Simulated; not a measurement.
# F6FeSn, a composed functional: a self-consistent calculation at fixed positions

Program: an electronic-structure code (development build), plane waves with its own PAW datasets. The cell is strained, with displaced atoms. It was generated, and needn't be a real material.

## Input

Lengths are in Å, energies in eV and positions fractional. Keys for the starting density, mixing and convergence are left out.

```yaml
crystal:
  lattice:
    - [5.072787, 0.085811, 0.167439]
    - [-2.462079, 4.490397, -0.109843]
    - [-2.362685, 1.441363, 4.465526]
  atoms:
    - { symbol: F, position: [0.399786, 0.985349, 0.267919] }
    - { symbol: F, position: [0.994627, 0.176742, 0.255403] }
    - { symbol: F, position: [0.810814, 0.586861, 0.23702] }
    - { symbol: F, position: [0.575125, 0.009292, 0.728576] }
    - { symbol: F, position: [0.000535, 0.782005, 0.770375] }
    - { symbol: F, position: [0.197605, 0.429185, 0.748344] }
    - { symbol: Fe, position: [0.490067, 0.514707, 0.489451] }
    - { symbol: Sn, position: [0.995272, 0.986913, 0.992193] }
kpoints:
  mp_grid: { grid: [4, 4, 4], shift: [0.5, 0.5, 0.0] }
magnetization:
  spin_polarized: false
scf:
  occupations: { method: fermi_dirac }
  lower_state_search: "off"
hamiltonian:
  pseudopotentials: { kind: paw }
  xc:
    exchange: { pbe: { weight: 1.0, kappa: 1.056, mu: 0.1591 } }
    correlation: pbe
basis:
  ecutwfc: 420
```

## Result

- Free energy: -15248.7408 eV per cell, -1906.0926 eV per atom (its zero depends on the PAW datasets)
- Energy extrapolated to zero smearing: -15248.5566 eV per cell
- Valence electrons: 72
- k-points at the start of the run: 32
- Spin: not polarised

Electrons near each atom are the smooth valence density's integral over a sphere (radii in Å: F 0.96, Fe 1.40, Sn 1.40). The spheres may overlap, only waves up to 11 Å⁻¹ are summed, and the values aren't ionic charges.

| Atom | Electrons |
|---|---|
| F 1 | 6.70 |
| F 2 | 6.68 |
| F 3 | 6.73 |
| F 4 | 6.67 |
| F 5 | 6.72 |
| F 6 | 6.67 |
| Fe 7 | 14.63 |
| Sn 8 | 13.04 |

Long-wave Fourier components of the smooth valence density, as its integral over the cell times exp(-iG·r), in electrons:

| h k l | d, Å | Re | Im |
|---|---|---|---|
| 0 0 1 | 4.550 | -3.40 | -0.44 |
| 1 0 0 | 4.328 | 3.32 | -1.27 |
| 0 1 0 | 4.318 | 2.61 | 3.31 |
| 1 -1 -1 | 4.077 | 4.65 | -1.65 |
| 1 -1 0 | 3.783 | 16.3 | 0.39 |
| 0 1 1 | 3.752 | 15.2 | 0.31 |
| 1 0 -1 | 3.662 | 18.3 | 1.16 |
| 1 0 1 | 2.786 | 24.5 | 1.75 |
| 0 1 -1 | 2.744 | 20.5 | 1.12 |
| 1 1 0 | 2.634 | 5.37 | 0.80 |
| 1 -1 -2 | 2.608 | 20.3 | -0.68 |
| 1 -2 -1 | 2.556 | 7.58 | 1.55 |
| 2 -1 -1 | 2.531 | 1.33 | -0.05 |
| 1 -1 1 | 2.382 | -6.64 | -4.80 |

This state isn't known to be the ground state.
